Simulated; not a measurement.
# Ag4Yb4, PBE: a self-consistent calculation at fixed positions

Program: an electronic-structure code (development build), plane waves with its own PAW datasets. The cell matches entry 1509566 of the Crystallography Open Database, at 1.021 times its volume per atom.

## Input

Lengths are in Å, energies in eV and positions fractional. Keys for the starting density, mixing and convergence are left out.

```yaml
crystal:
  lattice:
    - [7.6416646, 0.0, 0.0]
    - [0.0, 4.70178837, 0.0]
    - [0.0, 0.0, 6.0720526]
  atoms:
    - { symbol: Ag, position: [0.041, 0.25, 0.603] }
    - { symbol: Ag, position: [0.459, 0.75, 0.103] }
    - { symbol: Ag, position: [0.541, 0.25, 0.897] }
    - { symbol: Ag, position: [0.959, 0.75, 0.397] }
    - { symbol: Yb, position: [0.167, 0.25, 0.147] }
    - { symbol: Yb, position: [0.333, 0.75, 0.647] }
    - { symbol: Yb, position: [0.667, 0.25, 0.353] }
    - { symbol: Yb, position: [0.833, 0.75, 0.853] }
kpoints:
  mp_grid: { grid: [3, 4, 3], shift: [0.0, 0.0, 0.5] }
magnetization:
  spin_polarized: false
scf:
  occupations: { method: fermi_dirac }
hamiltonian:
  pseudopotentials: { kind: paw }
  xc: pbe
basis:
  ecutwfc: 420
```

## Result

- Free energy: -85544.7635 eV per cell, -10693.0954 eV per atom (its zero depends on the PAW datasets)
- Energy extrapolated to zero smearing: -85544.5551 eV per cell
- Valence electrons: 172
- k-points at the start of the run: 12
- Spin: not polarised

Electrons near each atom are the smooth valence density's integral over a sphere (radii in Å: Ag 1.40, Yb 1.40). The spheres may overlap, only waves up to 11 Å⁻¹ are summed, and the values aren't ionic charges.

| Atom | Electrons |
|---|---|
| Ag 1 | 18.13 |
| Ag 2 | 18.13 |
| Ag 3 | 18.13 |
| Ag 4 | 18.13 |
| Yb 5 | 21.95 |
| Yb 6 | 21.95 |
| Yb 7 | 21.95 |
| Yb 8 | 21.95 |

Long-wave Fourier components of the smooth valence density, as its integral over the cell times exp(-iG·r), in electrons:

| h k l | d, Å | Re | Im |
|---|---|---|---|
| 1 0 1 | 4.754 | -25.3 | 0.00 |
| 1 0 -1 | 4.754 | -25.3 | 0.00 |
| 2 0 0 | 3.821 | 13.6 | 0.00 |
| 0 1 1 | 3.718 | -23.6 | 0.00 |
| 0 1 -1 | 3.718 | 23.6 | 0.00 |
| 1 1 1 | 3.343 | -25.4 | 0.00 |
| 1 1 -1 | 3.343 | -25.4 | 0.00 |
| 1 -1 1 | 3.343 | 25.4 | 0.00 |
| 1 -1 -1 | 3.343 | 25.4 | 0.00 |
| 2 0 1 | 3.234 | -31.4 | 0.00 |
| 2 0 -1 | 3.234 | 31.4 | 0.00 |
| 0 0 2 | 3.036 | -4.30 | 0.00 |
| 2 1 0 | 2.965 | -81.1 | 0.00 |
| 2 -1 0 | 2.965 | 81.1 | 0.00 |

This state isn't known to be the ground state.
